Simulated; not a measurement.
# P4C2Si2, a composed functional: a self-consistent calculation at fixed positions

Program: an electronic-structure code (development build), plane waves with its own PAW datasets. The cell is a known structure type with other elements put in, at an estimated volume, with no exact symmetry. It was generated, and needn't be a real material.

## Input

Lengths are in Å, energies in eV and positions fractional. Keys for the starting density, mixing and convergence are left out.

```yaml
crystal:
  lattice:
    - [0.06734035, 5.54972493, -0.04969683]
    - [5.53348859, 0.06734035, -0.00807345]
    - [2.80753688, 2.8523791, -4.94533228]
  atoms:
    - { symbol: P, position: [0.436894, 0.42036, 0.659666] }
    - { symbol: P, position: [0.642026, 0.083402, 0.243165] }
    - { symbol: P, position: [0.870264, 0.907794, 0.737044] }
    - { symbol: P, position: [0.178981, 0.598555, 0.25689] }
    - { symbol: C, position: [0.535416, 0.526689, 0.963646] }
    - { symbol: C, position: [0.264937, 0.749948, 0.488563] }
    - { symbol: Si, position: [0.989388, 0.991836, 0.99098] }
    - { symbol: Si, position: [0.788177, 0.234762, 0.509304] }
kpoints:
  mp_grid: { grid: [4, 4, 4], shift: [0.0, 0.5, 0.0] }
magnetization:
  spin_polarized: false
scf:
  occupations: { method: fermi_dirac, width: 0.1342 }
  lower_state_search: "off"
hamiltonian:
  pseudopotentials: { kind: paw }
  xc: { exchange: { b88: 0.34, slater: 0.66 }, correlation: lyp }
basis:
  ecutwfc: 420
```

## Result

- Free energy: -4607.2476 eV per cell, -575.9059 eV per atom (its zero depends on the PAW datasets)
- Energy extrapolated to zero smearing: -4607.1522 eV per cell
- Valence electrons: 36
- k-points at the start of the run: 32
- Spin: not polarised

Electrons near each atom are the smooth valence density's integral over a sphere (radii in Å: P 1.39, C 1.06, Si 1.40). The spheres may overlap, only waves up to 11 Å⁻¹ are summed, and the values aren't ionic charges.

| Atom | Electrons |
|---|---|
| P 1 | 4.40 |
| P 2 | 4.48 |
| P 3 | 4.84 |
| P 4 | 4.37 |
| C 5 | 3.20 |
| C 6 | 3.32 |
| Si 7 | 3.49 |
| Si 8 | 3.89 |

Long-wave Fourier components of the smooth valence density, as its integral over the cell times exp(-iG·r), in electrons:

| h k l | d, Å | Re | Im |
|---|---|---|---|
| 0 0 1 | 4.916 | -2.15 | 0.31 |
| 1 0 1 | 4.869 | -1.94 | 2.26 |
| 0 1 1 | 4.827 | 0.67 | -0.07 |
| 0 1 0 | 4.816 | -0.44 | 1.88 |
| 1 0 0 | 4.795 | -1.88 | 0.81 |
| 1 1 1 | 3.966 | -0.17 | 0.86 |
| 1 -1 0 | 3.871 | 0.54 | 3.30 |
| 1 1 2 | 3.109 | 7.62 | -6.93 |
| 1 1 0 | 3.065 | 8.13 | 5.75 |
| 1 -1 1 | 3.057 | 6.66 | 6.49 |
| 1 -1 -1 | 3.026 | 4.17 | -7.58 |
| 1 0 2 | 2.844 | -0.99 | -1.07 |
| 0 1 2 | 2.823 | -2.88 | 0.77 |
| 0 1 -1 | 2.816 | -0.59 | -0.28 |

This state isn't known to be the ground state.
